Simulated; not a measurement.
# Sb4Cr4O12, PBE +U: a self-consistent calculation at fixed positions

Program: an electronic-structure code (development build), plane waves with its own PAW datasets. The cell is a known structure type with other elements put in, at an estimated volume. It was generated, and needn't be a real material.

## Input

Lengths are in Å, energies in eV and positions fractional. Keys for the starting density, mixing and convergence are left out.

```yaml
crystal:
  lattice:
    - [0.0, 9.39507073, 0.0]
    - [-2.71212675, 1.56584479, 4.49987789]
    - [2.71212675, 1.56584479, 4.49987789]
  atoms:
    - { symbol: Sb, position: [0.0, 0.0, 0.0] }
    - { symbol: Sb, position: [0.5, 0.5, 0.5] }
    - { symbol: Sb, position: [0.25, 0.25, 0.25] }
    - { symbol: Sb, position: [0.75, 0.75, 0.75] }
    - { symbol: Cr, position: [0.389585, 0.831245, 0.831245] }
    - { symbol: Cr, position: [0.889585, 0.331245, 0.331245] }
    - { symbol: Cr, position: [0.139585, 0.581245, 0.581245] }
    - { symbol: Cr, position: [0.639585, 0.081245, 0.081245] }
    - { symbol: O, position: [0.03252, 0.48964, 0.36834] }
    - { symbol: O, position: [0.53252, 0.98964, 0.86834] }
    - { symbol: O, position: [0.23892, 0.16194, 0.69604] }
    - { symbol: O, position: [0.73892, 0.66194, 0.19604] }
    - { symbol: O, position: [0.29957, 0.63539, 0.22259] }
    - { symbol: O, position: [0.79957, 0.13539, 0.72259] }
    - { symbol: O, position: [0.04957, 0.97259, 0.38539] }
    - { symbol: O, position: [0.54957, 0.47259, 0.88539] }
    - { symbol: O, position: [0.28252, 0.61834, 0.73964] }
    - { symbol: O, position: [0.78252, 0.11834, 0.23964] }
    - { symbol: O, position: [0.48892, 0.94604, 0.41194] }
    - { symbol: O, position: [0.98892, 0.44604, 0.91194] }
kpoints:
  mp_grid: { grid: [2, 4, 4], shift: [0.5, 0.5, 0.5] }
magnetization:
  spin_polarized: true
scf:
  occupations: { method: fermi_dirac }
hamiltonian:
  pseudopotentials: { kind: paw }
  xc: pbe
  hubbard: { projectors: atomic, sites: [{ species: Cr, l: d, u_eff: 6.9 }] }
basis:
  ecutwfc: 420
```

## Result

- Free energy: -46237.2595 eV per cell, -2311.8630 eV per atom (its zero depends on the PAW datasets)
- Energy extrapolated to zero smearing: -46237.2591 eV per cell
- Valence electrons: 188
- k-points at the start of the run: 10
- Spin: collinear
- Total spin moment of the cell: about 12.0 μB

Electrons near each atom are the smooth valence density's integral over a sphere (radii in Å: Sb 1.40, Cr 1.40, O 0.95). The spheres may overlap, only waves up to 11 Å⁻¹ are summed, and the values aren't ionic charges. The spin moments are the program's own, from other spheres that don't overlap.

| Atom | Electrons | Spin moment, μB |
|---|---|---|
| Sb 1 | 12.94 | 0.01 |
| Sb 2 | 12.94 | 0.01 |
| Sb 3 | 12.94 | 0.01 |
| Sb 4 | 12.94 | 0.01 |
| Cr 5 | 14.29 | 2.46 |
| Cr 6 | 14.29 | 2.46 |
| Cr 7 | 14.29 | 2.46 |
| Cr 8 | 14.29 | 2.46 |
| O 9 | 5.74 | -0.07 |
| O 10 | 5.74 | -0.07 |
| O 11 | 5.74 | -0.07 |
| O 12 | 5.74 | -0.07 |
| O 13 | 5.74 | -0.07 |
| O 14 | 5.74 | -0.07 |
| O 15 | 5.74 | -0.07 |
| O 16 | 5.74 | -0.07 |
| O 17 | 5.74 | -0.07 |
| O 18 | 5.74 | -0.07 |
| O 19 | 5.74 | -0.07 |
| O 20 | 5.74 | -0.07 |

Long-wave Fourier components of the smooth valence density, as its integral over the cell times exp(-iG·r), in electrons:

| h k l | d, Å | Re | Im |
|---|---|---|---|
| 1 0 -1 | 3.856 | -10.0 | 28.4 |
| 1 -1 0 | 3.856 | -10.0 | 28.4 |
| 2 1 1 | 3.856 | -10.0 | -28.4 |
| 1 1 2 | 2.741 | 49.7 | 11.6 |
| 1 2 1 | 2.741 | 49.7 | 11.6 |
| 2 -1 -1 | 2.741 | 49.7 | -11.6 |
| 0 1 -1 | 2.712 | 48.5 | 0.00 |
| 3 0 1 | 2.712 | 48.5 | 0.00 |
| 3 1 0 | 2.712 | 48.5 | 0.00 |
| 0 0 2 | 2.323 | -16.2 | 13.0 |
| 0 2 0 | 2.323 | 16.2 | -13.0 |
| 3 0 -1 | 2.323 | 16.2 | 13.0 |
| 3 -1 0 | 2.323 | -16.2 | -13.0 |
| 3 1 2 | 2.323 | 16.2 | -13.0 |

This state isn't known to be the ground state.
